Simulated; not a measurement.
# Cd4Ge4Y4, r2SCAN with spin-orbit coupling: a self-consistent calculation at fixed positions

Program: an electronic-structure code (development build), plane waves with its own PAW datasets. The cell is a known structure type with other elements put in, at an estimated volume. It was generated, and needn't be a real material.

## Input

Lengths are in Å, energies in eV and positions fractional. Keys for the starting density, mixing and convergence are left out.

```yaml
crystal:
  lattice:
    - [7.500972, 0.0, 0.0]
    - [0.0, 4.374058, 0.0]
    - [0.0, 0.0, 8.701255]
  atoms:
    - { symbol: Cd, position: [0.151, 0.25, 0.053] }
    - { symbol: Cd, position: [0.349, 0.75, 0.553] }
    - { symbol: Cd, position: [0.651, 0.25, 0.447] }
    - { symbol: Cd, position: [0.849, 0.75, 0.947] }
    - { symbol: Ge, position: [0.271, 0.25, 0.369] }
    - { symbol: Ge, position: [0.229, 0.75, 0.869] }
    - { symbol: Ge, position: [0.771, 0.25, 0.131] }
    - { symbol: Ge, position: [0.729, 0.75, 0.631] }
    - { symbol: "Y", position: [0.024, 0.25, 0.683] }
    - { symbol: "Y", position: [0.476, 0.75, 0.183] }
    - { symbol: "Y", position: [0.524, 0.25, 0.817] }
    - { symbol: "Y", position: [0.976, 0.75, 0.317] }
kpoints:
  mp_grid: { grid: [3, 4, 2], shift: [0.0, 0.0, 0.5] }
magnetization:
  noncollinear: true
  spin_orbit: true
scf:
  occupations: { method: gaussian, width: 0.0166 }
hamiltonian:
  pseudopotentials: { kind: paw_fr }
  xc: r2scan
basis:
  ecutwfc: 500
```

## Result

- Free energy: -65667.8647 eV per cell, -5472.3221 eV per atom (its zero depends on the PAW datasets)
- Energy extrapolated to zero smearing: -65667.8633 eV per cell
- Valence electrons: 180
- k-points at the start of the run: 6
- Spin: spinor wavefunctions, with every site's spin moment under 0.01 μB

Electrons near each atom are the smooth valence density's integral over a sphere (radii in Å: Cd 1.40, Ge 1.40, Y 1.40). The spheres may overlap, only waves up to 11 Å⁻¹ are summed, and the values aren't ionic charges.

| Atom | Electrons |
|---|---|
| Cd 1 | 18.77 |
| Cd 2 | 18.77 |
| Cd 3 | 18.77 |
| Cd 4 | 18.77 |
| Ge 5 | 12.97 |
| Ge 6 | 12.97 |
| Ge 7 | 12.97 |
| Ge 8 | 12.97 |
| Y 9 | 8.78 |
| Y 10 | 8.78 |
| Y 11 | 8.78 |
| Y 12 | 8.78 |

Long-wave Fourier components of the smooth valence density, as its integral over the cell times exp(-iG·r), in electrons:

| h k l | d, Å | Re | Im |
|---|---|---|---|
| 1 0 1 | 5.681 | 29.5 | 0.00 |
| 1 0 -1 | 5.681 | 29.5 | 0.00 |
| 0 0 2 | 4.351 | 28.2 | 0.00 |
| 0 1 1 | 3.908 | -28.4 | 0.00 |
| 0 1 -1 | 3.908 | 28.4 | 0.00 |
| 1 0 2 | 3.763 | 9.40 | 0.00 |
| 1 0 -2 | 3.763 | -9.40 | 0.00 |
| 2 0 0 | 3.751 | -37.1 | 0.00 |
| 1 1 1 | 3.466 | -15.3 | 0.00 |
| 1 1 -1 | 3.466 | -15.3 | 0.00 |
| 1 -1 1 | 3.466 | 15.3 | 0.00 |
| 1 -1 -1 | 3.466 | 15.3 | 0.00 |
| 2 0 1 | 3.444 | -3.64 | 0.00 |
| 2 0 -1 | 3.444 | 3.64 | 0.00 |

A later search on this cell and these settings reached a state 1.8 meV per atom lower, so the state above isn't the ground state.
